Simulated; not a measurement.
# ZrOs3, RPBE: a self-consistent calculation at fixed positions

Program: an electronic-structure code (development build), plane waves with its own PAW datasets. The cell is a known structure type with other elements put in, at an estimated volume. It was generated, and needn't be a real material.

## Input

Lengths are in Å, energies in eV and positions fractional. Keys for the starting density, mixing and convergence are left out.

```yaml
crystal:
  lattice:
    - [3.913678, 0.0, 0.0]
    - [0.0, 3.913678, 0.0]
    - [0.0, 0.0, 3.913678]
  atoms:
    - { symbol: Zr, position: [0.0, 0.0, 0.0] }
    - { symbol: Os, position: [0.0, 0.5, 0.5] }
    - { symbol: Os, position: [0.5, 0.0, 0.5] }
    - { symbol: Os, position: [0.5, 0.5, 0.0] }
kpoints:
  mp_grid: { grid: [5, 5, 5], shift: [0.5, 0.5, 0.5] }
magnetization:
  spin_polarized: false
scf:
  occupations: { method: fermi_dirac }
  lower_state_search: "off"
hamiltonian:
  pseudopotentials: { kind: paw }
  xc: rpbe
basis:
  ecutwfc: 420
```

## Result

- Free energy: -38383.7253 eV per cell, -9595.9313 eV per atom (its zero depends on the PAW datasets)
- Energy extrapolated to zero smearing: -38383.6554 eV per cell
- Valence electrons: 60
- k-points at the start of the run: 10
- Spin: not polarised

Electrons near each atom are the smooth valence density's integral over a sphere (radii in Å: Zr 1.40, Os 1.40). The spheres may overlap, only waves up to 11 Å⁻¹ are summed, and the values aren't ionic charges.

| Atom | Electrons |
|---|---|
| Zr 1 | 10.62 |
| Os 2 | 15.10 |
| Os 3 | 15.10 |
| Os 4 | 15.10 |

Long-wave Fourier components of the smooth valence density, as its integral over the cell times exp(-iG·r), in electrons:

| h k l | d, Å | Re | Im |
|---|---|---|---|
| 0 0 1 | 3.914 | -3.53 | 0.00 |
| 0 1 0 | 3.914 | -3.53 | 0.00 |
| 1 0 0 | 3.914 | -3.53 | 0.00 |
| 0 1 1 | 2.767 | -2.94 | 0.00 |
| 0 1 -1 | 2.767 | -2.94 | 0.00 |
| 1 0 1 | 2.767 | -2.94 | 0.00 |
| 1 0 -1 | 2.767 | -2.94 | 0.00 |
| 1 1 0 | 2.767 | -2.94 | 0.00 |
| 1 -1 0 | 2.767 | -2.94 | 0.00 |
| 1 1 1 | 2.260 | 22.7 | 0.00 |
| 1 1 -1 | 2.260 | 22.7 | 0.00 |
| 1 -1 1 | 2.260 | 22.7 | 0.00 |
| 1 -1 -1 | 2.260 | 22.7 | 0.00 |
| 0 0 2 | 1.957 | 17.5 | 0.00 |

This state isn't known to be the ground state.
